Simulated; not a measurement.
# In2Cr2O8, PBE: a self-consistent calculation at fixed positions

Program: an electronic-structure code (development build), plane waves with its own PAW datasets. The cell is a known structure type with other elements put in, then strained and with its atoms displaced. It was generated, and needn't be a real material.

## Input

Lengths are in Å, energies in eV and positions fractional. Keys for the starting density, mixing and convergence are left out.

```yaml
crystal:
  lattice:
    - [-3.654426, 3.648625, 3.13045]
    - [3.679522, -3.51334, 3.004998]
    - [3.757279, 3.616193, -2.976426]
  atoms:
    - { symbol: In, position: [0.01558, 0.017571, 0.991313] }
    - { symbol: In, position: [0.774499, 0.26963, 0.523834] }
    - { symbol: Cr, position: [0.506059, 0.501861, 0.00028] }
    - { symbol: Cr, position: [0.280182, 0.787618, 0.518034] }
    - { symbol: O, position: [0.504856, 0.339624, 0.205792] }
    - { symbol: O, position: [0.062106, 0.394019, 0.316091] }
    - { symbol: O, position: [0.11616, 0.336225, 0.83464] }
    - { symbol: O, position: [0.073414, 0.76429, 0.667528] }
    - { symbol: O, position: [0.233268, 0.926715, 0.329147] }
    - { symbol: O, position: [0.643552, 0.45942, 0.800926] }
    - { symbol: O, position: [0.596249, 0.90382, 0.680759] }
    - { symbol: O, position: [0.670299, 0.858152, 0.185576] }
kpoints:
  mp_grid: { grid: [4, 4, 4], shift: [0.0, 0.0, 0.0] }
magnetization:
  spin_polarized: false
scf:
  occupations: { method: tetrahedron }
  lower_state_search: "off"
hamiltonian:
  pseudopotentials: { kind: paw }
  xc: pbe
basis:
  ecutwfc: 420
```

## Result

- Free energy: -22488.2311 eV per cell, -1874.0193 eV per atom (its zero depends on the PAW datasets)
- Valence electrons: 102
- k-points at the start of the run: 36
- Spin: not polarised

Electrons near each atom are the smooth valence density's integral over a sphere (radii in Å: In 1.40, Cr 1.40, O 0.95). The spheres may overlap, only waves up to 11 Å⁻¹ are summed, and the values aren't ionic charges.

| Atom | Electrons |
|---|---|
| In 1 | 11.22 |
| In 2 | 11.25 |
| Cr 3 | 15.43 |
| Cr 4 | 16.52 |
| O 5 | 5.63 |
| O 6 | 5.54 |
| O 7 | 5.62 |
| O 8 | 5.67 |
| O 9 | 5.76 |
| O 10 | 5.67 |
| O 11 | 5.78 |
| O 12 | 5.58 |

Long-wave Fourier components of the smooth valence density, as its integral over the cell times exp(-iG·r), in electrons:

| h k l | d, Å | Re | Im |
|---|---|---|---|
| 0 0 1 | 5.267 | -1.52 | 2.88 |
| 1 -1 0 | 5.123 | -0.43 | 0.04 |
| 1 0 0 | 4.786 | -3.38 | -3.22 |
| 0 1 0 | 4.747 | -2.19 | 1.37 |
| 1 0 -1 | 4.714 | -1.47 | 2.08 |
| 0 1 -1 | 4.587 | -4.77 | -5.48 |
| 1 -1 -1 | 3.717 | 43.9 | 5.42 |
| 1 -1 1 | 3.629 | 43.2 | -0.30 |
| 1 1 -1 | 3.066 | -0.80 | 0.43 |
| 0 1 1 | 2.970 | -10.1 | -9.66 |
| 1 0 1 | 2.957 | -7.74 | 7.99 |
| 1 0 -2 | 2.905 | -7.94 | -12.0 |
| 2 -1 -1 | 2.903 | -5.96 | -9.11 |
| 2 -1 0 | 2.897 | -11.7 | 9.78 |

This state isn't known to be the ground state.
